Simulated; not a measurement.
# CoCl2, B3LYP: a self-consistent calculation at fixed positions

Program: an electronic-structure code (development build), plane waves with its own PAW datasets. The cell is strained, with displaced atoms. It was generated, and needn't be a real material.

## Input

Lengths are in Å, energies in eV and positions fractional. Keys for the starting density, mixing and convergence are left out.

```yaml
crystal:
  lattice:
    - [3.514144, -0.015247, -0.025779]
    - [-1.770276, 3.175441, 0.035792]
    - [-1.803457, 1.106627, 5.761821]
  atoms:
    - { symbol: Co, position: [0.022427, 0.004884, 0.007431], spin: 3.0 }
    - { symbol: Cl, position: [0.577039, 0.392581, 0.778915] }
    - { symbol: Cl, position: [0.386657, 0.564357, 0.206735] }
kpoints:
  mp_grid: { grid: [6, 6, 3], shift: [0, 0, 0] }
magnetization:
  spin_polarized: true
scf:
  occupations: { method: fermi_dirac }
hamiltonian:
  pseudopotentials: { kind: paw }
  xc: b3lyp
basis:
  ecutwfc: 420
```

## Result

- Free energy: -7304.6439 eV per cell, -2434.8813 eV per atom (its zero depends on the PAW datasets)
- Energy extrapolated to zero smearing: -7304.6439 eV per cell
- Valence electrons: 31
- k-points at the start of the run: 56
- Spin: collinear
- Total spin moment of the cell: about 3.0 μB

Electrons near each atom are the smooth valence density's integral over a sphere (radii in Å: Co 1.39, Cl 1.28). The spheres may overlap, only waves up to 11 Å⁻¹ are summed, and the values aren't ionic charges. The spin moments are the program's own, from other spheres that don't overlap.

| Atom | Electrons | Spin moment, μB |
|---|---|---|
| Co 1 | 16.27 | 2.59 |
| Cl 2 | 6.31 | 0.13 |
| Cl 3 | 6.35 | 0.13 |

Long-wave Fourier components of the smooth valence density, as its integral over the cell times exp(-iG·r), in electrons:

| h k l | d, Å | Re | Im |
|---|---|---|---|
| 0 0 1 | 5.740 | 17.8 | -0.56 |
| 0 1 0 | 3.107 | 6.32 | -1.26 |
| 1 -1 -1 | 3.046 | 6.80 | -0.42 |
| 1 0 0 | 3.012 | 6.49 | -2.44 |
| 0 1 1 | 2.987 | 14.5 | -0.57 |
| 1 0 -1 | 2.890 | 14.5 | -0.98 |
| 1 -1 0 | 2.885 | 14.9 | -1.40 |
| 0 0 2 | 2.870 | 6.34 | -1.68 |
| 0 1 -1 | 2.534 | 7.64 | -0.18 |
| 1 -1 -2 | 2.531 | 7.24 | 0.27 |
| 1 0 1 | 2.489 | 7.30 | -2.73 |
| 0 1 2 | 2.349 | 15.1 | -0.37 |
| 1 0 -2 | 2.295 | 14.9 | -0.41 |
| 1 -1 1 | 2.275 | 14.6 | -1.58 |

This state isn't known to be the ground state.
